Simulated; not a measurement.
# Ta2Ni2Li4, PBE: a self-consistent calculation at fixed positions

Program: an electronic-structure code (development build), plane waves with its own PAW datasets. The cell is a known structure type with other elements put in, then strained and with its atoms displaced. It was generated, and needn't be a real material.

## Input

Lengths are in Å, energies in eV and positions fractional. Keys for the starting density, mixing and convergence are left out.

```yaml
crystal:
  lattice:
    - [3.578037, -0.014469, -0.0276]
    - [1.807497, -4.576291, -0.046784]
    - [0.047334, -0.044297, -6.137532]
  atoms:
    - { symbol: Ta, position: [0.397514, 0.157142, 0.237121] }
    - { symbol: Ta, position: [0.613413, 0.926814, 0.760026] }
    - { symbol: Ni, position: [0.319665, 0.442916, 0.712831] }
    - { symbol: Ni, position: [0.785633, 0.499129, 0.264071] }
    - { symbol: Li, position: [0.06316, 0.701809, 0.420776] }
    - { symbol: Li, position: [0.837336, 0.282525, 0.964007] }
    - { symbol: Li, position: [0.852561, 0.309091, 0.556362] }
    - { symbol: Li, position: [0.188907, 0.66047, 0.086412] }
kpoints:
  mp_grid: { grid: [5, 4, 3], shift: [0.0, 0.0, 0.0] }
magnetization:
  spin_polarized: false
scf:
  occupations: { method: fermi_dirac, width: 0.14 }
  lower_state_search: "off"
hamiltonian:
  pseudopotentials: { kind: paw }
  xc: pbe
basis:
  ecutwfc: 420
```

## Result

- Free energy: -32356.8569 eV per cell, -4044.6071 eV per atom (its zero depends on the PAW datasets)
- Energy extrapolated to zero smearing: -32356.6872 eV per cell
- Valence electrons: 74
- k-points at the start of the run: 31
- Spin: not polarised

Electrons near each atom are the smooth valence density's integral over a sphere (radii in Å: Ta 1.40, Ni 1.38, Li 1.40). The spheres may overlap, only waves up to 11 Å⁻¹ are summed, and the values aren't ionic charges.

| Atom | Electrons |
|---|---|
| Ta 1 | 11.27 |
| Ta 2 | 11.03 |
| Ni 3 | 17.86 |
| Ni 4 | 18.26 |
| Li 5 | 4.02 |
| Li 6 | 3.81 |
| Li 7 | 4.27 |
| Li 8 | 3.60 |

Long-wave Fourier components of the smooth valence density, as its integral over the cell times exp(-iG·r), in electrons:

| h k l | d, Å | Re | Im |
|---|---|---|---|
| 0 0 1 | 6.136 | -3.74 | -1.48 |
| 0 1 0 | 4.569 | -20.3 | -9.71 |
| 0 1 1 | 3.690 | 3.05 | 5.10 |
| 0 1 -1 | 3.640 | 7.34 | -4.11 |
| 1 1 0 | 3.340 | -12.0 | 5.18 |
| 1 0 0 | 3.322 | -9.28 | 2.05 |
| 0 0 2 | 3.068 | -33.8 | -4.56 |
| 1 1 1 | 2.958 | -22.8 | 2.08 |
| 1 0 1 | 2.933 | 14.3 | -8.00 |
| 1 0 -1 | 2.911 | -15.6 | 9.79 |
| 1 1 -1 | 2.910 | 23.3 | -5.58 |
| 0 1 2 | 2.564 | 10.4 | 8.78 |
| 0 1 -2 | 2.530 | 17.0 | 1.06 |
| 1 2 0 | 2.328 | -5.95 | 2.27 |

This state isn't known to be the ground state.
